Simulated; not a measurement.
# Nb2Cd6, revPBE with spin-orbit coupling: a self-consistent calculation at fixed positions

Program: an electronic-structure code (development build), plane waves with its own PAW datasets. The cell is a known structure type with other elements put in, then strained and with its atoms displaced. It was generated, and needn't be a real material.

## Input

Lengths are in Å, energies in eV and positions fractional. Keys for the starting density, mixing and convergence are left out.

```yaml
crystal:
  lattice:
    - [3.184993, 5.517165, -0.019398]
    - [-3.192014, 5.521218, -0.012639]
    - [-0.005182, -0.014181, 4.859052]
  atoms:
    - { symbol: Nb, position: [0.336454, 0.333123, 0.279512] }
    - { symbol: Nb, position: [0.670601, 0.657472, 0.773316] }
    - { symbol: Cd, position: [0.83723, 0.81263, 0.266826] }
    - { symbol: Cd, position: [0.166117, 0.657086, 0.745202] }
    - { symbol: Cd, position: [0.380122, 0.830899, 0.21128] }
    - { symbol: Cd, position: [0.172147, 0.15454, 0.750916] }
    - { symbol: Cd, position: [0.785351, 0.360542, 0.206504] }
    - { symbol: Cd, position: [0.662481, 0.166779, 0.752526] }
kpoints:
  mp_grid: { grid: [3, 3, 4], shift: [0.0, 0.0, 0.5] }
magnetization:
  noncollinear: true
  spin_orbit: true
scf:
  occupations: { method: fermi_dirac }
hamiltonian:
  pseudopotentials: { kind: paw_fr }
  xc: revpbe
basis:
  ecutwfc: 420
```

## Result

- Free energy: -58691.4751 eV per cell, -7336.4344 eV per atom (its zero depends on the PAW datasets)
- Energy extrapolated to zero smearing: -58691.3731 eV per cell
- Valence electrons: 146
- k-points at the start of the run: 18
- Spin: spinor wavefunctions, with every site's spin moment under 0.01 μB

Electrons near each atom are the smooth valence density's integral over a sphere (radii in Å: Nb 1.40, Cd 1.40). The spheres may overlap, only waves up to 11 Å⁻¹ are summed, and the values aren't ionic charges.

| Atom | Electrons |
|---|---|
| Nb 1 | 11.08 |
| Nb 2 | 11.17 |
| Cd 3 | 18.81 |
| Cd 4 | 18.79 |
| Cd 5 | 18.88 |
| Cd 6 | 18.77 |
| Cd 7 | 18.89 |
| Cd 8 | 18.81 |

Long-wave Fourier components of the smooth valence density, as its integral over the cell times exp(-iG·r), in electrons:

| h k l | d, Å | Re | Im |
|---|---|---|---|
| 0 1 0 | 5.525 | 1.99 | 2.68 |
| 1 1 0 | 5.519 | 2.58 | -1.25 |
| 1 0 0 | 5.519 | -2.36 | 4.63 |
| 0 0 1 | 4.859 | 6.32 | 1.29 |
| 1 1 -1 | 3.658 | 17.2 | -14.2 |
| 1 0 -1 | 3.655 | -19.2 | -3.69 |
| 0 1 -1 | 3.651 | -15.7 | -3.44 |
| 0 1 1 | 3.647 | 13.8 | 3.98 |
| 1 0 1 | 3.638 | 13.8 | 9.76 |
| 1 1 1 | 3.636 | -8.54 | -7.32 |
| 1 2 0 | 3.189 | -13.7 | -8.86 |
| 1 -1 0 | 3.188 | -11.8 | -6.15 |
| 2 1 0 | 3.185 | -12.8 | 12.2 |
| 0 2 0 | 2.762 | -39.3 | -2.58 |

This state isn't known to be the ground state.
